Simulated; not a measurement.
# H2Al2Sr, a composed functional: a self-consistent calculation at fixed positions

Program: an electronic-structure code (development build), plane waves with its own PAW datasets. The cell is strained, with displaced atoms. It was generated, and needn't be a real material.

## Input

Lengths are in Å, energies in eV and positions fractional. Keys for the starting density, mixing and convergence are left out.

```yaml
crystal:
  lattice:
    - [2.161052, 3.818013, -0.031454]
    - [-2.208276, 3.845278, -0.002246]
    - [-0.030474, -0.0203, 4.654668]
  atoms:
    - { symbol: H, position: [0.339324, 0.317994, 0.12474] }
    - { symbol: H, position: [0.612908, 0.661544, 0.884002] }
    - { symbol: Al, position: [0.350987, 0.301281, 0.458802] }
    - { symbol: Al, position: [0.66805, 0.688646, 0.529684] }
    - { symbol: Sr, position: [0.00942, 0.0066, 0.989306] }
kpoints:
  mp_grid: { grid: [5, 5, 4], shift: [0.0, 0.5, 0.0] }
magnetization:
  spin_polarized: false
scf:
  occupations: { method: fermi_dirac }
  lower_state_search: "off"
hamiltonian:
  pseudopotentials: { kind: paw }
  xc: { exchange: { pbe: 0.81, b88: 0.19 }, correlation: pbe }
basis:
  ecutwfc: 420
```

## Result

- Free energy: -4655.4874 eV per cell, -931.0975 eV per atom (its zero depends on the PAW datasets)
- Energy extrapolated to zero smearing: -4655.4800 eV per cell
- Valence electrons: 18
- k-points at the start of the run: 51
- Spin: not polarised

Electrons near each atom are the smooth valence density's integral over a sphere (radii in Å: H 0.66, Al 1.40, Sr 1.40). The spheres may overlap, only waves up to 11 Å⁻¹ are summed, and the values aren't ionic charges.

| Atom | Electrons |
|---|---|
| H 1 | 0.72 |
| H 2 | 0.69 |
| Al 3 | 2.44 |
| Al 4 | 2.34 |
| Sr 5 | 8.06 |

Long-wave Fourier components of the smooth valence density, as its integral over the cell times exp(-iG·r), in electrons:

| h k l | d, Å | Re | Im |
|---|---|---|---|
| 0 0 1 | 4.654 | 4.96 | 0.32 |
| 1 1 0 | 3.831 | 3.96 | -0.70 |
| 0 1 0 | 3.816 | 4.36 | -0.34 |
| 1 0 0 | 3.775 | 3.58 | -0.46 |
| 1 1 -1 | 2.971 | 3.62 | -1.10 |
| 0 1 1 | 2.961 | 3.22 | 0.08 |
| 1 0 -1 | 2.955 | 5.28 | -0.64 |
| 1 1 1 | 2.945 | 5.81 | -0.06 |
| 0 1 -1 | 2.941 | 5.38 | -0.46 |
| 1 0 1 | 2.909 | 3.30 | -0.13 |
| 0 0 2 | 2.327 | 3.41 | 0.42 |
| 1 2 0 | 2.217 | 3.80 | -0.09 |
| 2 1 0 | 2.193 | 3.65 | -0.05 |
| 1 -1 0 | 2.184 | 3.66 | 0.07 |

This state isn't known to be the ground state.
